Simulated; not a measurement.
# Pd2Co2O4, PBE +U: a self-consistent calculation at fixed positions

Program: an electronic-structure code (development build), plane waves with its own PAW datasets. The cell matches entry 4515175 of the Crystallography Open Database, at 1.015 times its volume per atom.

## Input

Lengths are in Å, energies in eV and positions fractional. Keys for the starting density, mixing and convergence are left out.

```yaml
crystal:
  lattice:
    - [1.42973561, -0.82545748, 11.9806316]
    - [-1.42973561, 0.82545748, 5.9903158]
    - [1.42973561, 2.47637243, 0.0]
  atoms:
    - { symbol: Pd, position: [0.0, 0.0, 0.0] }
    - { symbol: Pd, position: [0.5, 0.0, 0.5] }
    - { symbol: Co, position: [0.0, 0.5, 0.5] }
    - { symbol: Co, position: [0.5, 0.5, 0.0] }
    - { symbol: O, position: [0.11215, 0.11215, 0.0] }
    - { symbol: O, position: [0.61215, 0.11215, 0.5] }
    - { symbol: O, position: [0.38785, 0.88785, 0.5] }
    - { symbol: O, position: [0.88785, 0.88785, 0.0] }
kpoints:
  mp_grid: { grid: [4, 7, 6], shift: [0.0, 0.5, 0.0] }
magnetization:
  spin_polarized: true
scf:
  occupations: { method: fermi_dirac }
hamiltonian:
  pseudopotentials: { kind: paw }
  xc: pbe
  hubbard:
    projectors: all-electron-ortho-atomic
    sites: [{ species: Co, l: d, u_eff: 3.28 }]
basis:
  ecutwfc: 420
```

## Result

- Free energy: -26461.1241 eV per cell, -3307.6405 eV per atom (its zero depends on the PAW datasets)
- Energy extrapolated to zero smearing: -26461.1069 eV per cell
- Valence electrons: 94
- k-points at the start of the run: 60
- Spin: collinear, with every site's spin moment under 0.01 μB

Electrons near each atom are the smooth valence density's integral over a sphere (radii in Å: Pd 1.40, Co 1.39, O 0.95). The spheres may overlap, only waves up to 11 Å⁻¹ are summed, and the values aren't ionic charges.

| Atom | Electrons |
|---|---|
| Pd 1 | 17.36 |
| Pd 2 | 17.36 |
| Co 3 | 17.78 |
| Co 4 | 17.78 |
| O 5 | 5.72 |
| O 6 | 5.72 |
| O 7 | 5.72 |
| O 8 | 5.72 |

Long-wave Fourier components of the smooth valence density, as its integral over the cell times exp(-iG·r), in electrons:

| h k l | d, Å | Re | Im |
|---|---|---|---|
| 2 1 0 | 5.990 | -10.6 | 0.00 |
| 4 2 0 | 2.995 | 40.0 | 0.00 |
| 0 1 0 | 2.453 | 8.30 | 0.00 |
| 1 0 -1 | 2.453 | 8.28 | 0.00 |
| 1 0 1 | 2.453 | 8.28 | 0.00 |
| 2 0 0 | 2.387 | 42.8 | 0.00 |
| 1 1 1 | 2.387 | 42.8 | 0.00 |
| 1 1 -1 | 2.387 | 42.8 | 0.00 |
| 2 2 0 | 2.169 | 24.4 | 0.00 |
| 3 1 1 | 2.169 | 24.4 | 0.00 |
| 3 1 -1 | 2.169 | 24.4 | 0.00 |
| 4 1 0 | 2.039 | -15.5 | 0.00 |
| 3 2 1 | 2.039 | -15.5 | 0.00 |
| 3 2 -1 | 2.039 | -15.5 | 0.00 |

This state isn't known to be the ground state.
